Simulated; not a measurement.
# SiGa2, a composed functional: a self-consistent calculation at fixed positions

Program: an electronic-structure code (development build), plane waves with its own PAW datasets. The cell is a known structure type with other elements put in, then strained and with its atoms displaced. It was generated, and needn't be a real material.

## Input

Lengths are in Å, energies in eV and positions fractional. Keys for the starting density, mixing and convergence are left out.

```yaml
crystal:
  lattice:
    - [3.95759, 0.001331, -0.001969]
    - [-1.977642, 3.423897, -0.001797]
    - [-0.001929, -0.003147, 3.874304]
  atoms:
    - { symbol: Si, position: [0.008596, 0.000736, 0.000569] }
    - { symbol: Ga, position: [0.326729, 0.66721, 0.492773] }
    - { symbol: Ga, position: [0.681974, 0.342354, 0.499354] }
kpoints:
  mp_grid: { grid: [5, 5, 5], shift: [0.0, 0.5, 0.0] }
magnetization:
  spin_polarized: false
scf:
  occupations: { method: fermi_dirac, width: 0.0312 }
  lower_state_search: "off"
hamiltonian:
  pseudopotentials: { kind: paw }
  xc: { exchange: r2scan, correlation: pbe }
basis:
  ecutwfc: 500
```

## Result

- Free energy: -8216.1565 eV per cell, -2738.7188 eV per atom (its zero depends on the PAW datasets)
- Energy extrapolated to zero smearing: -8216.1542 eV per cell
- Valence electrons: 30
- k-points at the start of the run: 63
- Spin: not polarised

Electrons near each atom are the smooth valence density's integral over a sphere (radii in Å: Si 1.40, Ga 1.40). The spheres may overlap, only waves up to 11 Å⁻¹ are summed, and the values aren't ionic charges.

| Atom | Electrons |
|---|---|
| Si 1 | 2.90 |
| Ga 2 | 12.37 |
| Ga 3 | 12.37 |

Long-wave Fourier components of the smooth valence density, as its integral over the cell times exp(-iG·r), in electrons:

| h k l | d, Å | Re | Im |
|---|---|---|---|
| 0 0 1 | 3.874 | -18.7 | -0.51 |
| 1 0 0 | 3.428 | -7.11 | 0.16 |
| 1 -1 0 | 3.426 | -9.02 | -0.10 |
| 0 1 0 | 3.425 | -8.75 | 0.30 |
| 1 0 -1 | 2.569 | 8.12 | -0.42 |
| 0 1 -1 | 2.568 | 8.89 | -0.46 |
| 1 -1 -1 | 2.566 | 9.15 | -0.21 |
| 1 -1 1 | 2.566 | 9.72 | 0.23 |
| 1 0 1 | 2.565 | 7.51 | -0.05 |
| 0 1 1 | 2.564 | 9.47 | -0.05 |
| 2 -1 0 | 1.979 | 13.5 | -0.33 |
| 1 1 0 | 1.978 | 13.4 | -0.77 |
| 1 -2 0 | 1.977 | 13.5 | 0.45 |
| 0 0 2 | 1.937 | 13.5 | 0.67 |

This state isn't known to be the ground state.
